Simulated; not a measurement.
# YB2Ru3, PBE with spin-orbit coupling: a self-consistent calculation at fixed positions

Program: an electronic-structure code (development build), plane waves with its own PAW datasets. The cell matches entry 1510826 of the Crystallography Open Database, at 0.988 times its volume per atom.

## Input

Lengths are in Å, energies in eV and positions fractional. Keys for the starting density, mixing and convergence are left out.

```yaml
crystal:
  lattice:
    - [5.458309, 0.0, 0.0]
    - [-2.729154, 4.727039, 0.0]
    - [0.0, 0.0, 3.015464]
  atoms:
    - { symbol: "Y", position: [0.0, 0.0, 0.0] }
    - { symbol: B, position: [0.3333, 0.6667, 0.0] }
    - { symbol: B, position: [0.6666, 0.3333, 0.0] }
    - { symbol: Ru, position: [0.5, 0.0, 0.5] }
    - { symbol: Ru, position: [0.5, 0.5, 0.5] }
    - { symbol: Ru, position: [0.0, 0.5, 0.5] }
kpoints:
  mp_grid: { grid: [4, 4, 6], shift: [0.0, 0.0, 0.5] }
magnetization:
  noncollinear: true
  spin_orbit: true
scf:
  occupations: { method: fermi_dirac }
hamiltonian:
  pseudopotentials: { kind: paw_fr }
  xc: pbe
basis:
  ecutwfc: 420
```

## Result

- Free energy: -21804.7711 eV per cell, -3634.1285 eV per atom (its zero depends on the PAW datasets)
- Energy extrapolated to zero smearing: -21804.6978 eV per cell
- Valence electrons: 65
- k-points at the start of the run: 21
- Spin: spinor wavefunctions, with every site's spin moment under 0.01 μB

Electrons near each atom are the smooth valence density's integral over a sphere (radii in Å: Y 1.40, B 1.15, Ru 1.40). The spheres may overlap, only waves up to 11 Å⁻¹ are summed, and the values aren't ionic charges.

| Atom | Electrons |
|---|---|
| Y 1 | 9.00 |
| B 2 | 3.21 |
| B 3 | 3.21 |
| Ru 4 | 15.56 |
| Ru 5 | 15.55 |
| Ru 6 | 15.55 |

Long-wave Fourier components of the smooth valence density, as its integral over the cell times exp(-iG·r), in electrons:

| h k l | d, Å | Re | Im |
|---|---|---|---|
| 0 1 0 | 4.727 | -7.25 | 0.00 |
| 1 0 0 | 4.727 | -7.25 | 0.00 |
| 1 -1 0 | 4.727 | -7.25 | 0.00 |
| 0 0 1 | 3.015 | -21.0 | 0.00 |
| 1 1 0 | 2.729 | -1.96 | 0.00 |
| 1 -2 0 | 2.729 | -1.96 | 0.00 |
| 2 -1 0 | 2.729 | -1.96 | 0.00 |
| 0 1 1 | 2.542 | 11.3 | 0.00 |
| 0 1 -1 | 2.542 | 11.3 | 0.00 |
| 1 0 1 | 2.542 | 11.3 | 0.00 |
| 1 0 -1 | 2.542 | 11.3 | 0.00 |
| 1 -1 1 | 2.542 | 11.3 | 0.00 |
| 1 -1 -1 | 2.542 | 11.3 | 0.00 |
| 0 2 0 | 2.364 | 25.0 | 0.00 |

This state isn't known to be the ground state.
